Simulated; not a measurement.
# Na2Cl8Pt6, PBE: a self-consistent calculation at fixed positions

Program: an electronic-structure code (development build), plane waves with its own PAW datasets. The cell is a known structure type with other elements put in, then strained and with its atoms displaced. It was generated, and needn't be a real material.

## Input

Lengths are in Å, energies in eV and positions fractional. Keys for the starting density, mixing and convergence are left out.

```yaml
crystal:
  lattice:
    - [6.805486, 0.023486, 0.028463]
    - [0.023486, 6.836967, -0.02093]
    - [0.028463, -0.02093, 6.787485]
  atoms:
    - { symbol: Na, position: [0.024573, 0.014212, 0.991847] }
    - { symbol: Na, position: [0.523173, 0.481866, 0.47765] }
    - { symbol: Cl, position: [0.231465, 0.232829, 0.254523] }
    - { symbol: Cl, position: [0.239716, 0.747749, 0.705148] }
    - { symbol: Cl, position: [0.747054, 0.720521, 0.24056] }
    - { symbol: Cl, position: [0.740885, 0.273162, 0.740365] }
    - { symbol: Cl, position: [0.729347, 0.728702, 0.791892] }
    - { symbol: Cl, position: [0.746029, 0.253713, 0.287661] }
    - { symbol: Cl, position: [0.269231, 0.222498, 0.72668] }
    - { symbol: Cl, position: [0.264618, 0.74104, 0.253494] }
    - { symbol: Pt, position: [0.252023, 0.983241, 0.465861] }
    - { symbol: Pt, position: [0.519533, 0.729186, 0.024436] }
    - { symbol: Pt, position: [0.739107, 0.012486, 0.49895] }
    - { symbol: Pt, position: [0.4994, 0.254172, 0.023936] }
    - { symbol: Pt, position: [0.943196, 0.504322, 0.756896] }
    - { symbol: Pt, position: [0.049621, 0.4984, 0.242115] }
kpoints:
  mp_grid: { grid: [3, 3, 3], shift: [0.0, 0.5, 0.5] }
magnetization:
  spin_polarized: false
scf:
  occupations: { method: fermi_dirac }
  lower_state_search: "off"
hamiltonian:
  pseudopotentials: { kind: paw }
  xc: pbe
basis:
  ecutwfc: 420
```

## Result

- Free energy: -86745.9809 eV per cell, -5421.6238 eV per atom (its zero depends on the PAW datasets)
- Energy extrapolated to zero smearing: -86745.8607 eV per cell
- Valence electrons: 182
- k-points at the start of the run: 14
- Spin: not polarised

Electrons near each atom are the smooth valence density's integral over a sphere (radii in Å: Na 1.40, Cl 1.28, Pt 1.40). The spheres may overlap, only waves up to 11 Å⁻¹ are summed, and the values aren't ionic charges.

| Atom | Electrons |
|---|---|
| Na 1 | 8.17 |
| Na 2 | 8.31 |
| Cl 3 | 6.63 |
| Cl 4 | 6.30 |
| Cl 5 | 6.47 |
| Cl 6 | 6.57 |
| Cl 7 | 6.74 |
| Cl 8 | 6.45 |
| Cl 9 | 6.25 |
| Cl 10 | 6.68 |
| Pt 11 | 17.27 |
| Pt 12 | 17.34 |
| Pt 13 | 16.96 |
| Pt 14 | 16.85 |
| Pt 15 | 17.27 |
| Pt 16 | 17.13 |

Long-wave Fourier components of the smooth valence density, as its integral over the cell times exp(-iG·r), in electrons:

| h k l | d, Å | Re | Im |
|---|---|---|---|
| 0 1 0 | 6.837 | -4.36 | -1.15 |
| 1 0 0 | 6.805 | -4.63 | 2.57 |
| 0 0 1 | 6.787 | -1.20 | -9.47 |
| 1 1 0 | 4.840 | -10.4 | -6.47 |
| 0 1 -1 | 4.832 | -17.6 | 3.36 |
| 1 0 1 | 4.826 | -23.6 | 6.19 |
| 1 -1 0 | 4.806 | -12.3 | -7.06 |
| 0 1 1 | 4.802 | -17.5 | 1.07 |
| 1 0 -1 | 4.785 | 0.65 | -2.85 |
| 1 1 1 | 3.944 | -0.82 | -3.03 |
| 1 -1 1 | 3.942 | 18.1 | 0.19 |
| 1 1 -1 | 3.938 | -10.6 | -1.49 |
| 1 -1 -1 | 3.904 | 1.26 | 1.71 |
| 0 2 0 | 3.418 | 6.82 | -5.92 |

This state isn't known to be the ground state.
